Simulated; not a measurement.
# Sn4Hf4, r2SCANh: a self-consistent calculation at fixed positions

Program: an electronic-structure code (development build), plane waves with its own PAW datasets. The cell is strained, with displaced atoms. It was generated, and needn't be a real material.

## Input

Lengths are in Å, energies in eV and positions fractional. Keys for the starting density, mixing and convergence are left out.

```yaml
crystal:
  lattice:
    - [5.819402, 0.051895, 0.012898]
    - [0.051895, 5.716571, 0.066433]
    - [0.012898, 0.066433, 5.792292]
  atoms:
    - { symbol: Sn, position: [0.843771, 0.845152, 0.861714] }
    - { symbol: Sn, position: [0.640453, 0.166578, 0.352511] }
    - { symbol: Sn, position: [0.344135, 0.653765, 0.160663] }
    - { symbol: Sn, position: [0.14923, 0.336854, 0.656066] }
    - { symbol: Hf, position: [0.152779, 0.174706, 0.149433] }
    - { symbol: Hf, position: [0.336452, 0.836935, 0.64225] }
    - { symbol: Hf, position: [0.646932, 0.353775, 0.841809] }
    - { symbol: Hf, position: [0.850667, 0.655007, 0.351404] }
kpoints:
  mp_grid: { grid: [2, 2, 2], shift: [0, 0, 0] }
magnetization:
  spin_polarized: false
scf:
  occupations: { method: gaussian, width: 0.0476 }
hamiltonian:
  pseudopotentials: { kind: paw }
  xc: r2scanh
basis:
  ecutwfc: 500
```

## Result

The hybrid ran on the mesh above. Its free energy and density were then corrected to a 3×3×3 mesh, by adding the change that an r2SCAN run showed between the two meshes.

- Free energy: -87081.2466 eV per cell, -10885.1558 eV per atom (its zero depends on the PAW datasets)
- Valence electrons: 160
- k-points at the start of the run: 8
- Spin: not polarised

Electrons near each atom are the smooth valence density's integral over a sphere (radii in Å: Sn 1.40, Hf 1.40). The spheres may overlap, only waves up to 11 Å⁻¹ are summed, and the values aren't ionic charges.

| Atom | Electrons |
|---|---|
| Sn 1 | 12.32 |
| Sn 2 | 12.34 |
| Sn 3 | 12.37 |
| Sn 4 | 12.38 |
| Hf 5 | 23.76 |
| Hf 6 | 23.75 |
| Hf 7 | 23.76 |
| Hf 8 | 23.76 |

Long-wave Fourier components of the smooth valence density, as the integral over the cell of the density times exp(-iG·r), in electrons:

| h k l | d, Å | Re | Im |
|---|---|---|---|
| 1 0 0 | 5.819 | 0.49 | -2.01 |
| 0 0 1 | 5.791 | -1.73 | -0.46 |
| 0 1 0 | 5.715 | -4.73 | -0.92 |
| 0 1 1 | 4.115 | -0.83 | -20.3 |
| 1 1 0 | 4.114 | -0.31 | -17.4 |
| 1 0 1 | 4.113 | -0.02 | -17.5 |
| 1 0 -1 | 4.096 | 1.59 | 19.5 |
| 1 -1 0 | 4.041 | 1.47 | -18.9 |
| 0 1 -1 | 4.022 | -0.35 | -21.0 |
| 1 1 1 | 3.385 | 17.6 | 25.1 |
| 1 -1 -1 | 3.335 | 21.3 | 21.7 |
| 1 1 -1 | 3.324 | 14.8 | -22.9 |
| 1 -1 1 | 3.293 | 25.1 | -15.7 |
| 2 0 0 | 2.909 | -33.3 | -1.79 |

This state isn't known to be the ground state.
